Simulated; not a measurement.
# FeCu2SnS4, r2SCAN: a self-consistent calculation at fixed positions

Program: an electronic-structure code (development build), plane waves with its own PAW datasets. The cell is a crystal's, with a point defect. It was generated, and needn't be a real material.

## Input

Lengths are in Å, energies in eV and positions fractional. Keys for the starting density, mixing and convergence are left out.

```yaml
crystal:
  lattice:
    - [0.006821, 5.806229, 0.026117]
    - [5.539266, 0.006821, -0.065726]
    - [2.837596, 2.880875, -5.339274]
  atoms:
    - { symbol: Fe, position: [0.991042, 0.981614, 0.015977] }
    - { symbol: Cu, position: [0.518972, 0.51772, 0.99506] }
    - { symbol: Sn, position: [0.281133, 0.753915, 0.487989] }
    - { symbol: Cu, position: [0.743228, 0.229534, 0.506955] }
    - { symbol: S, position: [0.381645, 0.38419, 0.750315] }
    - { symbol: S, position: [0.619245, 0.109397, 0.266099] }
    - { symbol: S, position: [0.887257, 0.893219, 0.728006] }
    - { symbol: S, position: [0.106039, 0.616853, 0.263199] }
kpoints:
  mp_grid: { grid: [4, 4, 4], shift: [0.0, 0.0, 0.5] }
magnetization:
  spin_polarized: false
scf:
  occupations: { method: fermi_dirac, width: 0.1338 }
  lower_state_search: "off"
hamiltonian:
  pseudopotentials: { kind: paw }
  xc: r2scan
basis:
  ecutwfc: 500
```

## Result

- Free energy: -27410.4798 eV per cell, -3426.3100 eV per atom (its zero depends on the PAW datasets)
- Energy extrapolated to zero smearing: -27410.2540 eV per cell
- Valence electrons: 92
- k-points at the start of the run: 32
- Spin: not polarised

Electrons near each atom are the smooth valence density's integral over a sphere (radii in Å: Fe 1.40, Cu 1.40, Sn 1.40, S 1.32). The spheres may overlap, only waves up to 11 Å⁻¹ are summed, and the values aren't ionic charges.

| Atom | Electrons |
|---|---|
| Fe 1 | 15.31 |
| Cu 2 | 18.33 |
| Sn 3 | 12.48 |
| Cu 4 | 18.55 |
| S 5 | 5.41 |
| S 6 | 5.53 |
| S 7 | 5.40 |
| S 8 | 5.38 |

Long-wave Fourier components of the smooth valence density, as the integral over the cell of the density times exp(-iG·r), in electrons:

| h k l | d, Å | Re | Im |
|---|---|---|---|
| 0 0 1 | 5.318 | 1.33 | -0.95 |
| 1 0 0 | 5.116 | -5.54 | 9.20 |
| 1 0 1 | 5.076 | -1.83 | -5.92 |
| 0 1 1 | 4.961 | -4.16 | 7.22 |
| 0 1 0 | 4.864 | -0.40 | -2.49 |
| 1 1 1 | 4.013 | 3.09 | -1.88 |
| 1 -1 0 | 4.002 | 3.41 | 2.36 |
| 1 -1 -1 | 3.235 | 50.5 | -14.6 |
| 1 1 2 | 3.220 | 49.8 | -14.0 |
| 1 1 0 | 3.186 | 49.1 | 10.7 |
| 1 -1 1 | 3.162 | 49.6 | 7.10 |
| 1 0 -1 | 3.039 | -0.19 | -2.98 |
| 0 1 2 | 3.019 | -3.26 | -7.22 |
| 1 0 2 | 3.013 | -2.76 | 5.09 |

This state isn't known to be the ground state. Spin polarisation was switched off, and a magnetic state may lie much lower.
